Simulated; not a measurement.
# Se5K4, PBE: a self-consistent calculation at fixed positions

Program: an electronic-structure code (development build), plane waves with its own PAW datasets. The cell is a crystal's, with a point defect. It was generated, and needn't be a real material.

## Input

Lengths are in Å, energies in eV and positions fractional. Keys for the starting density, mixing and convergence are left out.

```yaml
crystal:
  lattice:
    - [4.081623, 5.175541, 0.032093]
    - [3.96587, -5.089995, -0.125963]
    - [0.094175, -0.117191, -7.639005]
  atoms:
    - { symbol: Se, position: [0.103953, 0.427102, 0.011235] }
    - { symbol: Se, position: [0.913813, 0.601841, 0.490808] }
    - { symbol: Se, position: [0.565861, 0.906246, 0.981643] }
    - { symbol: Se, position: [0.399093, 0.082349, 0.484461] }
    - { symbol: K, position: [0.562953, 0.383725, 0.144393] }
    - { symbol: K, position: [0.444682, 0.621234, 0.672969] }
    - { symbol: K, position: [0.103071, 0.91243, 0.876758] }
    - { symbol: K, position: [0.877594, 0.073902, 0.377309] }
    - { symbol: Se, position: [0.209952, 0.827001, 0.315753] }
kpoints:
  mp_grid: { grid: [3, 3, 3], shift: [0.5, 0.0, 0.5] }
magnetization:
  spin_polarized: true
scf:
  occupations: { method: fermi_dirac }
hamiltonian:
  pseudopotentials: { kind: paw }
  xc: pbe
total_charge: 1
basis:
  ecutwfc: 420
```

## Result

- Free energy: -33505.8434 eV per cell, -3722.8715 eV per atom (its zero depends on the PAW datasets)
- Energy extrapolated to zero smearing: -33505.6933 eV per cell
- Valence electrons: 115
- k-points at the start of the run: 14
- Spin: collinear
- Total spin moment of the cell: about -0.5 μB

Electrons near each atom are the smooth valence density's integral over a sphere (radii in Å: Se 1.40, K 1.40). The spheres may overlap, only waves up to 11 Å⁻¹ are summed, and the values aren't ionic charges. The spin moments are the program's own, from other spheres that don't overlap.

| Atom | Electrons | Spin moment, μB |
|---|---|---|
| Se 1 | 14.68 | -0.36 |
| Se 2 | 14.83 | -0.04 |
| Se 3 | 14.72 | 0.01 |
| Se 4 | 15.00 | -0.01 |
| K 5 | 7.82 | 0.00 |
| K 6 | 7.82 | 0.00 |
| K 7 | 7.82 | 0.00 |
| K 8 | 7.84 | 0.00 |
| Se 9 | 14.90 | -0.01 |

Long-wave Fourier components of the smooth valence density, as its integral over the cell times exp(-iG·r), in electrons:

| h k l | d, Å | Re | Im |
|---|---|---|---|
| 0 0 1 | 7.635 | -4.62 | -14.5 |
| 1 0 0 | 6.401 | -0.01 | -17.1 |
| 0 1 0 | 6.263 | 8.82 | 16.6 |
| 1 -1 0 | 5.130 | -23.7 | -10.4 |
| 0 1 1 | 4.935 | -8.55 | -9.59 |
| 1 0 1 | 4.905 | -7.39 | -5.45 |
| 1 0 -1 | 4.905 | -1.21 | 4.93 |
| 0 1 -1 | 4.754 | -2.27 | -0.35 |
| 1 -1 -1 | 4.321 | 13.4 | 25.5 |
| 1 -1 1 | 4.198 | -9.58 | 44.3 |
| 1 1 0 | 4.022 | -14.6 | -2.08 |
| 0 0 2 | 3.817 | 36.0 | 15.3 |
| 1 1 1 | 3.595 | -0.29 | -6.65 |
| 1 1 -1 | 3.523 | -6.25 | 10.9 |

This state isn't known to be the ground state.
